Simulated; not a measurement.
# S6P2Tl2, a composed functional: a self-consistent calculation at fixed positions

Program: an electronic-structure code (development build), plane waves with its own PAW datasets. The cell is a slab in vacuum. It was generated, and needn't be a real material.

## Input

Lengths are in Å, energies in eV and positions fractional. Keys for the starting density, mixing and convergence are left out.

```yaml
crystal:
  lattice:
    - [7.742677, 0.0, 0.0]
    - [-0.002199, 6.720859, 0.0]
    - [0.0, 0.0, 20.12937532]
  atoms:
    - { symbol: S, position: [0.731723, 0.086056, 0.57369283] }
    - { symbol: S, position: [0.11572, 0.082849, 0.56989746] }
    - { symbol: P, position: [0.936651, 0.082472, 0.49890791] }
    - { symbol: P, position: [0.403193, 0.59799, 0.42226844] }
    - { symbol: Tl, position: [0.155489, 0.565703, 0.57345553] }
    - { symbol: Tl, position: [0.681161, 0.614486, 0.57773156] }
    - { symbol: S, position: [0.929526, 0.347444, 0.45709212] }
    - { symbol: S, position: [0.916532, 0.848533, 0.44543502] }
    - { symbol: S, position: [0.426696, 0.309291, 0.47682264] }
    - { symbol: S, position: [0.409834, 0.848783, 0.48572726] }
kpoints:
  mp_grid: { grid: [3, 3, 1], shift: [0.5, 0.5, 0.0] }
magnetization:
  spin_polarized: false
scf:
  occupations: { method: methfessel_paxton, width: 0.0103 }
  lower_state_search: "off"
hamiltonian:
  pseudopotentials: { kind: paw }
  xc: { exchange: { b88: 0.22, rpw86: 0.78 }, correlation: lda }
efield:
  axis: 3
  dipole_correction: true
basis:
  ecutwfc: 420
```

## Result

- Free energy: -30377.5560 eV per cell, -3037.7556 eV per atom (its zero depends on the PAW datasets)
- Energy extrapolated to zero smearing: -30377.5560 eV per cell
- Valence electrons: 72
- k-points at the start of the run: 5
- Spin: not polarised

Electrons near each atom are the smooth valence density's integral over a sphere (radii in Å: S 1.32, P 1.39, Tl 1.40). The spheres may overlap, only waves up to 11 Å⁻¹ are summed, and the values aren't ionic charges.

| Atom | Electrons |
|---|---|
| S 1 | 5.19 |
| S 2 | 5.39 |
| P 3 | 5.86 |
| P 4 | 4.33 |
| Tl 5 | 11.12 |
| Tl 6 | 11.11 |
| S 7 | 5.44 |
| S 8 | 5.52 |
| S 9 | 5.11 |
| S 10 | 5.24 |

Long-wave Fourier components of the smooth valence density, as its integral over the cell times exp(-iG·r), in electrons:

| h k l | d, Å | Re | Im |
|---|---|---|---|
| 0 0 1 | 20.129 | -65.4 | 9.44 |
| 0 0 2 | 10.065 | 48.0 | -15.5 |
| 1 0 0 | 7.743 | 5.67 | 1.70 |
| 1 0 1 | 7.226 | -6.84 | 0.53 |
| 1 0 -1 | 7.226 | -3.45 | -3.12 |
| 0 1 0 | 6.721 | -8.23 | 6.18 |
| 0 0 3 | 6.710 | -25.5 | 16.3 |
| 0 1 1 | 6.375 | 4.64 | -8.32 |
| 0 1 -1 | 6.375 | 8.86 | -1.75 |
| 1 0 2 | 6.137 | 6.31 | -2.75 |
| 1 0 -2 | 6.137 | 1.07 | 3.22 |
| 0 1 2 | 5.589 | 0.88 | 7.75 |
| 0 1 -2 | 5.589 | -6.59 | -3.67 |
| 1 -1 0 | 5.076 | 4.84 | 8.81 |

This state isn't known to be the ground state.
